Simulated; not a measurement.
# I2O2Ru2, a composed functional: a self-consistent calculation at fixed positions

Program: an electronic-structure code (development build), plane waves with its own PAW datasets. The cell is a known structure type with other elements put in, at an estimated volume. It was generated, and needn't be a real material.

## Input

Lengths are in Å, energies in eV and positions fractional. Keys for the starting density, mixing and convergence are left out.

```yaml
crystal:
  lattice:
    - [3.776454, 0.0, 0.0]
    - [0.0, 3.367937, 0.0]
    - [0.0, 0.0, 8.06682]
  atoms:
    - { symbol: I, position: [0.0, 0.5, 0.113] }
    - { symbol: I, position: [0.5, 0.0, 0.887] }
    - { symbol: O, position: [0.0, 0.0, 0.98] }
    - { symbol: O, position: [0.5, 0.5, 0.02] }
    - { symbol: Ru, position: [0.0, 0.0, 0.336] }
    - { symbol: Ru, position: [0.5, 0.5, 0.664] }
kpoints:
  mp_grid: { grid: [5, 5, 3], shift: [0.0, 0.5, 0.5] }
magnetization:
  spin_polarized: false
scf:
  occupations: { method: fermi_dirac }
  lower_state_search: "off"
hamiltonian:
  pseudopotentials: { kind: paw }
  xc:
    exchange: { pbe: { weight: 1.0, kappa: 0.676, mu: 0.1328 } }
    correlation: pbe
basis:
  ecutwfc: 420
```

## Result

- Free energy: -27589.6823 eV per cell, -4598.2804 eV per atom (its zero depends on the PAW datasets)
- Energy extrapolated to zero smearing: -27589.6072 eV per cell
- Valence electrons: 78
- k-points at the start of the run: 18
- Spin: not polarised

Electrons near each atom are the smooth valence density's integral over a sphere (radii in Å: I 1.40, O 0.95, Ru 1.40). The spheres may overlap, only waves up to 11 Å⁻¹ are summed, and the values aren't ionic charges.

| Atom | Electrons |
|---|---|
| I 1 | 15.92 |
| I 2 | 15.92 |
| O 3 | 5.99 |
| O 4 | 5.99 |
| Ru 5 | 14.99 |
| Ru 6 | 14.99 |

Long-wave Fourier components of the smooth valence density, as its integral over the cell times exp(-iG·r), in electrons:

| h k l | d, Å | Re | Im |
|---|---|---|---|
| 0 0 1 | 8.067 | 19.6 | 0.00 |
| 0 0 2 | 4.033 | 1.67 | 0.00 |
| 1 0 1 | 3.420 | 0.00 | -31.6 |
| 1 0 -1 | 3.420 | 0.00 | 31.6 |
| 0 1 1 | 3.108 | 0.00 | -2.68 |
| 0 1 -1 | 3.108 | 0.00 | 2.68 |
| 1 0 2 | 2.757 | 0.00 | -0.81 |
| 1 0 -2 | 2.757 | 0.00 | 0.81 |
| 0 0 3 | 2.689 | 15.3 | 0.00 |
| 0 1 2 | 2.585 | 0.00 | 33.5 |
| 0 1 -2 | 2.585 | 0.00 | -33.5 |
| 1 1 0 | 2.514 | 6.84 | 0.00 |
| 1 -1 0 | 2.514 | 6.84 | 0.00 |
| 1 1 1 | 2.400 | -12.6 | 0.00 |

This state isn't known to be the ground state.
